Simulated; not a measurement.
# Mg2Cr4O8Al, r2SCAN: a self-consistent calculation at fixed positions

Program: an electronic-structure code (development build), plane waves with its own PAW datasets. The cell is a crystal's, with a point defect. It was generated, and needn't be a real material.

## Input

Lengths are in Å, energies in eV and positions fractional. Keys for the starting density, mixing and convergence are left out.

```yaml
crystal:
  lattice:
    - [0.011102, 4.304661, 4.268234]
    - [4.298808, 0.012646, 4.26669]
    - [4.307424, 4.311733, 0.00403]
  atoms:
    - { symbol: Mg, position: [0.131803, 0.12549, 0.124163] }
    - { symbol: Mg, position: [0.868728, 0.887076, 0.876899] }
    - { symbol: Cr, position: [0.503734, 0.503755, 0.494306] }
    - { symbol: Cr, position: [0.010111, 0.505497, 0.490223] }
    - { symbol: Cr, position: [0.494126, 0.498554, 0.003084] }
    - { symbol: Cr, position: [0.499174, 0.994416, 0.502768] }
    - { symbol: O, position: [0.264962, 0.265861, 0.259746] }
    - { symbol: O, position: [0.282368, 0.725352, 0.748524] }
    - { symbol: O, position: [0.270323, 0.264008, 0.717516] }
    - { symbol: O, position: [0.73794, 0.286711, 0.743674] }
    - { symbol: O, position: [0.720256, 0.255131, 0.267613] }
    - { symbol: O, position: [0.732579, 0.739654, 0.742214] }
    - { symbol: O, position: [0.258943, 0.71963, 0.261066] }
    - { symbol: O, position: [0.727521, 0.74984, 0.285193] }
    - { symbol: Al, position: [0.241563, 0.457659, 0.906968] }
kpoints:
  mp_grid: { grid: [4, 4, 4], shift: [0.0, 0.0, 0.5] }
magnetization:
  spin_polarized: false
scf:
  occupations: { method: fermi_dirac }
  lower_state_search: "off"
hamiltonian:
  pseudopotentials: { kind: paw }
  xc: r2scan
basis:
  ecutwfc: 500
```

## Result

- Free energy: -22470.2421 eV per cell, -1498.0161 eV per atom (its zero depends on the PAW datasets)
- Energy extrapolated to zero smearing: -22469.9359 eV per cell
- Valence electrons: 127
- k-points at the start of the run: 32
- Spin: not polarised

Electrons near each atom are the smooth valence density's integral over a sphere (radii in Å: Mg 1.40, Cr 1.40, O 0.95, Al 1.40). The spheres may overlap, only waves up to 11 Å⁻¹ are summed, and the values aren't ionic charges.

| Atom | Electrons |
|---|---|
| Mg 1 | 9.83 |
| Mg 2 | 9.59 |
| Cr 3 | 14.07 |
| Cr 4 | 13.71 |
| Cr 5 | 14.21 |
| Cr 6 | 13.75 |
| O 7 | 5.84 |
| O 8 | 6.03 |
| O 9 | 5.80 |
| O 10 | 5.75 |
| O 11 | 5.71 |
| O 12 | 5.71 |
| O 13 | 5.75 |
| O 14 | 5.74 |
| Al 15 | 5.50 |

Long-wave Fourier components of the smooth valence density, as its integral over the cell times exp(-iG·r), in electrons:

| h k l | d, Å | Re | Im |
|---|---|---|---|
| 1 1 1 | 4.962 | 14.7 | 1.63 |
| 0 0 1 | 4.956 | -14.2 | -0.32 |
| 1 0 0 | 4.945 | -17.4 | -2.37 |
| 0 1 0 | 4.943 | -17.5 | 0.14 |
| 1 0 1 | 4.302 | 0.34 | -1.87 |
| 0 1 1 | 4.298 | -0.26 | -1.47 |
| 1 1 0 | 4.265 | -0.15 | 2.81 |
| 1 1 2 | 3.047 | -15.5 | 0.90 |
| 1 -1 0 | 3.033 | 15.0 | 3.06 |
| 2 1 1 | 3.031 | -14.6 | -0.77 |
| 1 2 1 | 3.028 | -14.3 | 0.99 |
| 0 1 -1 | 3.027 | 14.0 | -1.23 |
| 1 0 -1 | 3.026 | 14.7 | -0.23 |
| 2 1 2 | 2.596 | -26.7 | 0.68 |

This state isn't known to be the ground state.
